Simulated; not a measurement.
# Cr4O6, revPBE0: a self-consistent calculation at fixed positions

Program: an electronic-structure code (development build), plane waves with its own PAW datasets. The cell is strained, with displaced atoms. It was generated, and needn't be a real material.

## Input

Lengths are in Å, energies in eV and positions fractional. Keys for the starting density, mixing and convergence are left out.

```yaml
crystal:
  lattice:
    - [5.36741081, 0.04958958, -0.02817578]
    - [3.1192378, 4.54274231, 0.01464317]
    - [3.07193075, 1.70261426, 4.21292158]
  atoms:
    - { symbol: Cr, position: [0.10919618, 0.10866913, 0.0757809] }
    - { symbol: Cr, position: [0.41537963, 0.37717979, 0.4137992] }
    - { symbol: Cr, position: [0.91516335, 0.89612097, 0.87630032] }
    - { symbol: Cr, position: [0.58211964, 0.63496429, 0.59851001] }
    - { symbol: O, position: [0.7194041, 0.79929792, 0.21871513] }
    - { symbol: O, position: [0.27484219, 0.67407472, 0.79421462] }
    - { symbol: O, position: [0.82468646, 0.2672143, 0.66327513] }
    - { symbol: O, position: [0.28511912, 0.20464412, 0.7718806] }
    - { symbol: O, position: [0.76614064, 0.29359464, 0.18188822] }
    - { symbol: O, position: [0.20023247, 0.75490534, 0.30166734] }
kpoints:
  mp_grid: { grid: [3, 3, 3], shift: [0, 0, 0] }
magnetization:
  spin_polarized: false
scf:
  occupations: { method: fermi_dirac, width: 0.0593 }
hamiltonian:
  pseudopotentials: { kind: paw }
  xc: revpbe0
basis:
  ecutwfc: 420
```

## Result

The hybrid ran on the mesh above. Its free energy and density were then corrected to a 4×4×4 mesh, by adding the change that a revPBE run showed between the two meshes.

- Free energy: -16899.8167 eV per cell, -1689.9817 eV per atom (its zero depends on the PAW datasets)
- Valence electrons: 92
- k-points at the start of the run: 14
- Spin: not polarised

Electrons near each atom are the smooth valence density's integral over a sphere (radii in Å: Cr 1.40, O 0.95). The spheres may overlap, only waves up to 11 Å⁻¹ are summed, and the values aren't ionic charges.

| Atom | Electrons |
|---|---|
| Cr 1 | 19.37 |
| Cr 2 | 17.23 |
| Cr 3 | 17.58 |
| Cr 4 | 18.11 |
| O 5 | 6.27 |
| O 6 | 6.80 |
| O 7 | 6.09 |
| O 8 | 6.92 |
| O 9 | 6.45 |
| O 10 | 6.16 |

Long-wave Fourier components of the smooth valence density, as its integral over the cell times exp(-iG·r), in electrons:

| h k l | d, Å | Re | Im |
|---|---|---|---|
| 1 1 1 | 4.602 | -0.60 | -0.97 |
| 0 0 1 | 4.217 | 0.17 | 3.16 |
| 0 1 0 | 4.185 | 0.99 | -0.09 |
| 1 0 0 | 4.132 | 0.42 | -1.69 |
| 0 1 1 | 3.756 | 18.9 | -0.76 |
| 1 1 0 | 3.710 | 19.5 | -2.11 |
| 1 0 1 | 3.638 | 24.7 | -0.53 |
| 1 2 1 | 2.742 | -38.1 | -0.78 |
| 1 1 2 | 2.729 | -35.0 | -2.55 |
| 2 1 1 | 2.666 | -34.2 | 1.45 |
| 1 0 -1 | 2.548 | 23.2 | -2.07 |
| 0 1 -1 | 2.534 | 24.7 | -1.02 |
| 1 -1 0 | 2.510 | 25.0 | 1.48 |
| 1 2 2 | 2.373 | -2.42 | -5.16 |

This state isn't known to be the ground state.
